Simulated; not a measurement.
# O5EuSb, revPBE: a self-consistent calculation at fixed positions

Program: an electronic-structure code (development build), plane waves with its own PAW datasets. The system is an isolated atom, molecule or cluster in a periodic box.

## Input

Lengths are in Å, energies in eV and positions fractional. Keys for the starting density, mixing and convergence are left out.

```yaml
crystal:
  lattice:
    - [15.472911, 0.0, 0.0]
    - [0.0, 15.472911, 0.0]
    - [0.0, 0.0, 15.472911]
  atoms:
    - { symbol: O, position: [0.621204085, 0.5, 0.378795915] }
    - { symbol: O, position: [0.621204085, 0.378795915, 0.5] }
    - { symbol: O, position: [0.5, 0.5, 0.5] }
    - { symbol: Eu, position: [0.363323053, 0.5, 0.5], spin: 7 }
    - { symbol: O, position: [0.621204085, 0.621204085, 0.5] }
    - { symbol: O, position: [0.621204085, 0.5, 0.621204085] }
    - { symbol: Sb, position: [0.621204085, 0.5, 0.5] }
kpoints:
  mp_grid: { grid: [1, 1, 1], shift: [0.0, 0.0, 0.0] }
magnetization:
  spin_polarized: true
scf:
  occupations: { method: fermi_dirac }
hamiltonian:
  pseudopotentials: { kind: paw }
  xc: revpbe
basis:
  ecutwfc: 420
```

## Result

- Free energy: -18096.5969 eV per cell, -2585.2281 eV per atom (its zero depends on the PAW datasets)
- Energy extrapolated to zero smearing: -18096.4771 eV per cell
- Valence electrons: 62
- k-points at the start of the run: 1 (the crystal's symmetry wasn't imposed)
- Spin: collinear
- Total spin moment of the cell: about 6.9 μB

Electrons near each atom are the smooth valence density's integral over a sphere (radii in Å: O 0.95, Eu 1.40, Sb 1.40). The spheres may overlap, only waves up to 11 Å⁻¹ are summed, and the values aren't ionic charges. The spin moments are the program's own, from other spheres that don't overlap.

| Atom | Electrons | Spin moment, μB |
|---|---|---|
| O 1 | 5.49 | -0.54 |
| O 2 | 5.50 | 0.51 |
| O 3 | 5.75 | -0.09 |
| Eu 4 | 14.91 | 6.48 |
| O 5 | 5.49 | -0.54 |
| O 6 | 5.50 | 0.51 |
| Sb 7 | 14.59 | 0.00 |

Long-wave Fourier components of the smooth valence density, as its integral over the cell times exp(-iG·r), in electrons:

| h k l | d, Å | Re | Im |
|---|---|---|---|
| 0 0 1 | 15.473 | -57.4 | 0.00 |
| 0 1 0 | 15.473 | -57.4 | 0.00 |
| 1 0 0 | 15.473 | -44.8 | 15.2 |
| 0 1 1 | 10.941 | 52.9 | 0.00 |
| 0 1 -1 | 10.941 | 52.9 | 0.00 |
| 1 0 1 | 10.941 | 41.5 | -12.5 |
| 1 0 -1 | 10.941 | 41.5 | -12.5 |
| 1 1 0 | 10.941 | 41.5 | -12.5 |
| 1 -1 0 | 10.941 | 41.5 | -12.5 |
| 1 1 1 | 8.933 | -38.3 | 9.97 |
| 1 1 -1 | 8.933 | -38.3 | 9.94 |
| 1 -1 1 | 8.933 | -38.3 | 9.94 |
| 1 -1 -1 | 8.933 | -38.3 | 9.97 |
| 0 0 2 | 7.737 | 46.2 | 0.00 |

This state isn't known to be the ground state.
